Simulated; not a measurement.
# Li2Cu2V2O8, r2SCAN: a self-consistent calculation at fixed positions

Program: an electronic-structure code (development build), plane waves with its own PAW datasets. The cell matches entry 1000251 of the Crystallography Open Database, at 1.038 times its volume per atom.

## Input

Lengths are in Å, energies in eV and positions fractional. Keys for the starting density, mixing and convergence are left out.

```yaml
crystal:
  lattice:
    - [-2.86631304, 2.94072985, 4.43362232]
    - [2.86631304, -2.94072985, 4.43362232]
    - [2.86631304, 2.94072985, -4.43362232]
  atoms:
    - { symbol: Li, position: [0.0, 0.0, 0.5] }
    - { symbol: Li, position: [0.0, 0.5, 0.0] }
    - { symbol: Cu, position: [0.0, 0.0, 0.0] }
    - { symbol: Cu, position: [0.5, 0.0, 0.5] }
    - { symbol: V, position: [0.636, 0.386, 0.25] }
    - { symbol: V, position: [0.364, 0.614, 0.75] }
    - { symbol: O, position: [0.2912, 0.2748, 0.0164] }
    - { symbol: O, position: [0.7584, 0.2748, 0.4836] }
    - { symbol: O, position: [0.7088, 0.7252, 0.9836] }
    - { symbol: O, position: [0.2416, 0.7252, 0.5164] }
    - { symbol: O, position: [0.2493, 0.2345, 0.4852] }
    - { symbol: O, position: [0.2493, 0.7641, 0.0148] }
    - { symbol: O, position: [0.7507, 0.2359, 0.9852] }
    - { symbol: O, position: [0.7507, 0.7655, 0.5148] }
kpoints:
  mp_grid: { grid: [4, 4, 5], shift: [0.5, 0.0, 0.5] }
magnetization:
  spin_polarized: false
scf:
  occupations: { method: fermi_dirac }
  lower_state_search: "off"
hamiltonian:
  pseudopotentials: { kind: paw }
  xc: r2scan
basis:
  ecutwfc: 500
```

## Result

- Free energy: -24062.3262 eV per cell, -1718.7376 eV per atom (its zero depends on the PAW datasets)
- Energy extrapolated to zero smearing: -24062.2180 eV per cell
- Valence electrons: 118
- k-points at the start of the run: 40
- Spin: not polarised

Electrons near each atom are the smooth valence density's integral over a sphere (radii in Å: Li 1.40, Cu 1.40, V 1.40, O 0.95). The spheres may overlap, only waves up to 11 Å⁻¹ are summed, and the values aren't ionic charges.

| Atom | Electrons |
|---|---|
| Li 1 | 3.05 |
| Li 2 | 3.05 |
| Cu 3 | 18.78 |
| Cu 4 | 18.78 |
| V 5 | 14.22 |
| V 6 | 14.22 |
| O 7 | 5.71 |
| O 8 | 5.71 |
| O 9 | 5.71 |
| O 10 | 5.71 |
| O 11 | 5.72 |
| O 12 | 5.72 |
| O 13 | 5.72 |
| O 14 | 5.72 |

Long-wave Fourier components of the smooth valence density, as its integral over the cell times exp(-iG·r), in electrons:

| h k l | d, Å | Re | Im |
|---|---|---|---|
| 0 1 -1 | 4.901 | 11.3 | 0.00 |
| 1 0 0 | 4.901 | -11.3 | 0.00 |
| 0 1 0 | 4.814 | 16.5 | 0.00 |
| 1 0 -1 | 4.814 | 16.5 | 0.00 |
| 1 1 -1 | 4.434 | 32.0 | 0.00 |
| 0 2 -1 | 3.012 | -16.6 | 0.00 |
| 1 1 0 | 3.012 | 16.6 | 0.00 |
| 1 1 -2 | 3.012 | -16.6 | 0.00 |
| 2 0 -1 | 3.012 | 16.6 | 0.00 |
| 1 -1 1 | 2.941 | 8.69 | 0.00 |
| 1 -1 -1 | 2.866 | 40.7 | 0.00 |
| 1 2 -2 | 2.641 | 14.1 | 0.00 |
| 2 1 -1 | 2.641 | -14.1 | 0.00 |
| 1 2 -1 | 2.627 | 44.2 | 0.00 |

This state isn't known to be the ground state.
